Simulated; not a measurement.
# Hg5Ba, PBE: a self-consistent calculation at fixed positions

Program: an electronic-structure code (development build), plane waves with its own PAW datasets. The cell is a known structure type with other elements put in, then strained and with its atoms displaced. It was generated, and needn't be a real material.

## Input

Lengths are in Å, energies in eV and positions fractional. Keys for the starting density, mixing and convergence are left out.

```yaml
crystal:
  lattice:
    - [2.916768, 5.126687, -0.086763]
    - [-3.188738, 5.283708, -0.11711]
    - [0.024224, -0.093958, 4.930048]
  atoms:
    - { symbol: Hg, position: [0.313996, 0.35675, 0.997842] }
    - { symbol: Hg, position: [0.60022, 0.617005, 0.992878] }
    - { symbol: Ba, position: [0.981384, 0.00401, 0.961449] }
    - { symbol: Hg, position: [0.575812, 0.468803, 0.51748] }
    - { symbol: Hg, position: [0.435806, 0.052813, 0.585071] }
    - { symbol: Hg, position: [0.969463, 0.459778, 0.456406] }
kpoints:
  mp_grid: { grid: [4, 4, 4], shift: [0.5, 0.5, 0.5] }
magnetization:
  spin_polarized: false
scf:
  occupations: { method: fermi_dirac }
  lower_state_search: "off"
hamiltonian:
  pseudopotentials: { kind: paw }
  xc: pbe
basis:
  ecutwfc: 420
```

## Result

- Free energy: -75015.3702 eV per cell, -12502.5617 eV per atom (its zero depends on the PAW datasets)
- Energy extrapolated to zero smearing: -75015.3133 eV per cell
- Valence electrons: 110
- k-points at the start of the run: 32
- Spin: not polarised

Electrons near each atom are the smooth valence density's integral over a sphere (radii in Å: Hg 1.40, Ba 1.40). The spheres may overlap, only waves up to 11 Å⁻¹ are summed, and the values aren't ionic charges.

| Atom | Electrons |
|---|---|
| Hg 1 | 18.71 |
| Hg 2 | 18.78 |
| Ba 3 | 7.38 |
| Hg 4 | 18.96 |
| Hg 5 | 18.69 |
| Hg 6 | 18.86 |

Long-wave Fourier components of the smooth valence density, as its integral over the cell times exp(-iG·r), in electrons:

| h k l | d, Å | Re | Im |
|---|---|---|---|
| 0 1 0 | 5.383 | -33.6 | -15.2 |
| 1 1 0 | 5.197 | -14.0 | -14.2 |
| 1 0 0 | 5.146 | -27.6 | -0.51 |
| 0 0 1 | 4.927 | -7.39 | 8.25 |
| 0 1 -1 | 3.685 | -0.88 | -1.14 |
| 1 1 -1 | 3.646 | 11.9 | 10.9 |
| 0 1 1 | 3.586 | 2.00 | 18.0 |
| 1 0 -1 | 3.580 | -4.88 | 2.80 |
| 1 0 1 | 3.538 | 0.14 | -19.7 |
| 1 1 1 | 3.509 | 10.9 | 8.40 |
| 1 2 0 | 3.082 | 7.24 | 21.5 |
| 1 -1 0 | 3.050 | 16.0 | -10.4 |
| 2 1 0 | 2.948 | 12.6 | 19.8 |
| 0 2 0 | 2.691 | 30.4 | 2.45 |

This state isn't known to be the ground state.
